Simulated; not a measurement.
# Ca2Sb2Ni2, r2SCAN: a self-consistent calculation at fixed positions

Program: an electronic-structure code (development build), plane waves with its own PAW datasets. The cell is a known structure type with other elements put in, then strained and with its atoms displaced. It was generated, and needn't be a real material.

## Input

Lengths are in Å, energies in eV and positions fractional. Keys for the starting density, mixing and convergence are left out.

```yaml
crystal:
  lattice:
    - [4.355424, 0.005383, -0.028454]
    - [-2.17305, 3.814149, 0.00614]
    - [-0.052076, -0.01709, 8.00693]
  atoms:
    - { symbol: Ca, position: [0.98673, 0.001404, 0.006796] }
    - { symbol: Ca, position: [0.991483, 0.004787, 0.499326] }
    - { symbol: Sb, position: [0.334874, 0.658549, 0.74999] }
    - { symbol: Sb, position: [0.675538, 0.338709, 0.251703] }
    - { symbol: Ni, position: [0.34491, 0.672565, 0.246903] }
    - { symbol: Ni, position: [0.649156, 0.34034, 0.759925] }
kpoints:
  mp_grid: { grid: [5, 5, 3], shift: [0.0, 0.0, 0.5] }
magnetization:
  spin_polarized: false
scf:
  occupations: { method: fermi_dirac }
  lower_state_search: "off"
hamiltonian:
  pseudopotentials: { kind: paw }
  xc: r2scan
basis:
  ecutwfc: 500
```

## Result

- Free energy: -28336.2603 eV per cell, -4722.7100 eV per atom (its zero depends on the PAW datasets)
- Energy extrapolated to zero smearing: -28336.1788 eV per cell
- Valence electrons: 86
- k-points at the start of the run: 38
- Spin: not polarised

Electrons near each atom are the smooth valence density's integral over a sphere (radii in Å: Ca 1.40, Sb 1.40, Ni 1.38). The spheres may overlap, only waves up to 11 Å⁻¹ are summed, and the values aren't ionic charges.

| Atom | Electrons |
|---|---|
| Ca 1 | 8.46 |
| Ca 2 | 8.44 |
| Sb 3 | 13.35 |
| Sb 4 | 13.36 |
| Ni 5 | 17.66 |
| Ni 6 | 17.66 |

Long-wave Fourier components of the smooth valence density, as its integral over the cell times exp(-iG·r), in electrons:

| h k l | d, Å | Re | Im |
|---|---|---|---|
| 0 0 1 | 8.006 | 1.26 | -0.45 |
| 0 0 2 | 4.003 | -38.6 | 1.01 |
| 0 1 0 | 3.817 | -13.2 | 0.26 |
| 1 0 0 | 3.787 | -14.3 | 0.93 |
| 1 -1 0 | 3.779 | -9.46 | 0.85 |
| 0 1 -1 | 3.451 | -8.86 | 1.16 |
| 1 0 -1 | 3.441 | 5.61 | 1.88 |
| 0 1 1 | 3.440 | 7.76 | -1.74 |
| 1 -1 -1 | 3.430 | -9.44 | -2.46 |
| 1 0 1 | 3.405 | -6.96 | -0.70 |
| 1 -1 1 | 3.405 | 8.66 | 1.55 |
| 1 0 -2 | 2.770 | 35.2 | 1.96 |
| 0 1 -2 | 2.768 | 30.4 | 0.39 |
| 1 -1 -2 | 2.761 | 26.9 | 1.97 |

This state isn't known to be the ground state.
